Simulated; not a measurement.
# EuS2Rb, r2SCAN with spin-orbit coupling: a self-consistent calculation at fixed positions

Program: an electronic-structure code (development build), plane waves with its own PAW datasets. The cell is strained, with displaced atoms. It was generated, and needn't be a real material.

## Input

Lengths are in Å, energies in eV and positions fractional. Keys for the starting density, mixing and convergence are left out.

```yaml
crystal:
  lattice:
    - [2.089117, 3.665057, 0.013254]
    - [-2.065708, 3.651542, -0.01913]
    - [-2.013626, 1.206398, 7.861117]
  atoms:
    - { symbol: Eu, position: [0.494092, 0.990384, 0.49429], spin: 7, spin_axis: [-0.24544, 0.14705, 0.95819] }
    - { symbol: S, position: [0.228898, 0.53322, 0.695519] }
    - { symbol: S, position: [0.735572, 0.486124, 0.299184] }
    - { symbol: Rb, position: [0.992849, 0.988534, 0.006034] }
kpoints:
  mp_grid: { grid: [5, 5, 3], shift: [0.5, 0.5, 0.5] }
magnetization:
  noncollinear: true
  spin_orbit: true
scf:
  occupations: { method: fermi_dirac }
hamiltonian:
  pseudopotentials: { kind: paw_fr }
  xc: r2scan
basis:
  ecutwfc: 500
```

## Result

- Free energy: -13854.3895 eV per cell, -3463.5974 eV per atom (its zero depends on the PAW datasets)
- Energy extrapolated to zero smearing: -13854.3416 eV per cell
- Valence electrons: 38
- k-points at the start of the run: 75
- Spin: spinor wavefunctions
- Total spin moment of the cell: about (-1.5, 0.9, 5.7) μB

Electrons near each atom are the smooth valence density's integral over a sphere (radii in Å: Eu 1.40, S 1.32, Rb 1.40). The spheres may overlap, only waves up to 11 Å⁻¹ are summed, and the values aren't ionic charges. The spin moments are the program's own, under a smooth weight round each atom that overlaps its neighbours', so an atom can show some of a neighbour's spin and they needn't add up to the total.

| Atom | Electrons | Spin moment (x, y, z), μB |
|---|---|---|
| Eu 1 | 14.63 | -1.49, 0.89, 5.81 |
| S 2 | 5.31 | 0.04, -0.02, -0.15 |
| S 3 | 5.35 | 0.03, -0.02, -0.13 |
| Rb 4 | 7.47 | 0.00, 0.00, -0.01 |

Long-wave Fourier components of the smooth valence density, as its integral over the cell times exp(-iG·r), in electrons:

| h k l | d, Å | Re | Im |
|---|---|---|---|
| 0 0 1 | 7.878 | -11.0 | -0.89 |
| 0 0 2 | 3.939 | 10.9 | 0.22 |
| 1 1 0 | 3.616 | -5.00 | -0.45 |
| 1 0 0 | 3.588 | -5.75 | -0.15 |
| 0 1 1 | 3.554 | -4.57 | -0.93 |
| 1 1 1 | 3.493 | 9.05 | 1.39 |
| 0 1 0 | 3.460 | 9.04 | 1.42 |
| 1 0 -1 | 3.451 | 9.30 | -0.19 |
| 1 1 -1 | 3.113 | 19.4 | 1.46 |
| 1 0 1 | 3.106 | 19.6 | 1.45 |
| 0 1 2 | 3.057 | 18.8 | 1.13 |
| 1 1 2 | 2.891 | -2.70 | -1.19 |
| 0 1 -1 | 2.885 | -3.08 | 0.01 |
| 1 0 -2 | 2.858 | -2.44 | 1.02 |

This state isn't known to be the ground state.
